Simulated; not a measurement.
# S2KBi, PBE: a self-consistent calculation at fixed positions

Program: an electronic-structure code (development build), plane waves with its own PAW datasets. The cell is a crystal's, with a point defect. It was generated, and needn't be a real material.

## Input

Lengths are in Å, energies in eV and positions fractional. Keys for the starting density, mixing and convergence are left out.

```yaml
crystal:
  lattice:
    - [2.155316, 3.680642, -0.001326]
    - [-2.087385, 3.641422, -0.009583]
    - [-0.007917, -2.451921, 7.402019]
  atoms:
    - { symbol: S, position: [0.991689, 0.006791, 3.3e-05] }
    - { symbol: K, position: [0.498355, 0.503706, 0.503598] }
    - { symbol: S, position: [0.728457, 0.736961, 0.213287] }
    - { symbol: Bi, position: [0.260089, 0.26374, 0.776895] }
kpoints:
  mp_grid: { grid: [5, 5, 3], shift: [0.0, 0.0, 0.5] }
magnetization:
  spin_polarized: false
scf:
  occupations: { method: fermi_dirac }
  lower_state_search: "off"
hamiltonian:
  pseudopotentials: { kind: paw }
  xc: pbe
basis:
  ecutwfc: 420
```

## Result

- Free energy: -15737.6076 eV per cell, -3934.4019 eV per atom (its zero depends on the PAW datasets)
- Energy extrapolated to zero smearing: -15737.5912 eV per cell
- Valence electrons: 36
- k-points at the start of the run: 38
- Spin: not polarised

Electrons near each atom are the smooth valence density's integral over a sphere (radii in Å: S 1.32, K 1.40, Bi 1.40). The spheres may overlap, only waves up to 11 Å⁻¹ are summed, and the values aren't ionic charges.

| Atom | Electrons |
|---|---|
| S 1 | 4.88 |
| K 2 | 7.90 |
| S 3 | 5.02 |
| Bi 4 | 12.76 |

Long-wave Fourier components of the smooth valence density, as the integral over the cell of the density times exp(-iG·r), in electrons:

| h k l | d, Å | Re | Im |
|---|---|---|---|
| 0 0 1 | 7.398 | 0.78 | 7.94 |
| 0 0 2 | 3.699 | -2.94 | 1.40 |
| 1 0 0 | 3.651 | -3.58 | -5.86 |
| 1 1 -1 | 3.614 | -2.74 | 5.89 |
| 0 1 0 | 3.590 | -3.59 | -5.86 |
| 1 0 -1 | 3.508 | -3.52 | -0.33 |
| 1 1 0 | 3.473 | -3.36 | 0.63 |
| 0 1 -1 | 3.465 | -3.47 | -0.43 |
| 1 0 1 | 3.081 | 18.2 | -0.76 |
| 1 1 -2 | 3.060 | 18.2 | 0.98 |
| 0 1 1 | 3.038 | 17.9 | -1.47 |
| 1 0 -2 | 2.840 | -5.21 | 4.70 |
| 0 1 -2 | 2.822 | -5.16 | 4.73 |
| 1 1 1 | 2.820 | -5.76 | -4.65 |

This state isn't known to be the ground state.
